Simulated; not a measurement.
# O2La2Sb, BLYP: a self-consistent calculation at fixed positions

Program: an electronic-structure code (development build), plane waves with its own PAW datasets. The cell is a known structure type with other elements put in, then strained and with its atoms displaced. It was generated, and needn't be a real material.

## Input

Lengths are in Å, energies in eV and positions fractional. Keys for the starting density, mixing and convergence are left out.

```yaml
crystal:
  lattice:
    - [-0.001484, 3.970084, 0.020512]
    - [3.919013, -0.001484, 0.014103]
    - [1.936447, 1.951839, -6.386304]
  atoms:
    - { symbol: O, position: [0.256498, 0.754518, 0.497211] }
    - { symbol: O, position: [0.747376, 0.255931, 0.496681] }
    - { symbol: La, position: [0.350615, 0.345427, 0.317699] }
    - { symbol: La, position: [0.658287, 0.65722, 0.681614] }
    - { symbol: Sb, position: [0.004195, 0.016588, 0.993952] }
kpoints:
  mp_grid: { grid: [5, 5, 3], shift: [0.0, 0.5, 0.5] }
magnetization:
  spin_polarized: false
scf:
  occupations: { method: fermi_dirac }
  lower_state_search: "off"
hamiltonian:
  pseudopotentials: { kind: paw }
  xc: blyp
basis:
  ecutwfc: 420
```

## Result

- Free energy: -20185.8145 eV per cell, -4037.1629 eV per atom (its zero depends on the PAW datasets)
- Energy extrapolated to zero smearing: -20185.7927 eV per cell
- Valence electrons: 49
- k-points at the start of the run: 38
- Spin: not polarised

Electrons near each atom are the smooth valence density's integral over a sphere (radii in Å: O 0.95, La 1.40, Sb 1.40). The spheres may overlap, only waves up to 11 Å⁻¹ are summed, and the values aren't ionic charges.

| Atom | Electrons |
|---|---|
| O 1 | 5.81 |
| O 2 | 5.81 |
| La 3 | 8.46 |
| La 4 | 8.44 |
| Sb 5 | 13.23 |

Long-wave Fourier components of the smooth valence density, as its integral over the cell times exp(-iG·r), in electrons:

| h k l | d, Å | Re | Im |
|---|---|---|---|
| 0 0 1 | 6.403 | -5.35 | 0.26 |
| 1 0 0 | 3.803 | 3.91 | -0.10 |
| 1 0 1 | 3.781 | 5.14 | 0.28 |
| 0 1 0 | 3.755 | 4.29 | -1.06 |
| 0 1 1 | 3.740 | 4.77 | -0.67 |
| 0 0 2 | 3.202 | 12.8 | 1.05 |
| 1 0 -1 | 2.922 | 16.6 | -0.80 |
| 0 1 -1 | 2.897 | 16.2 | -1.32 |
| 1 0 2 | 2.892 | 15.9 | 0.24 |
| 0 1 2 | 2.877 | 16.1 | -0.27 |
| 1 -1 0 | 2.790 | 6.79 | 0.33 |
| 1 1 1 | 2.788 | 6.75 | -0.79 |
| 1 1 0 | 2.568 | 13.6 | -1.29 |
| 1 -1 -1 | 2.560 | 13.4 | 0.37 |

This state isn't known to be the ground state.
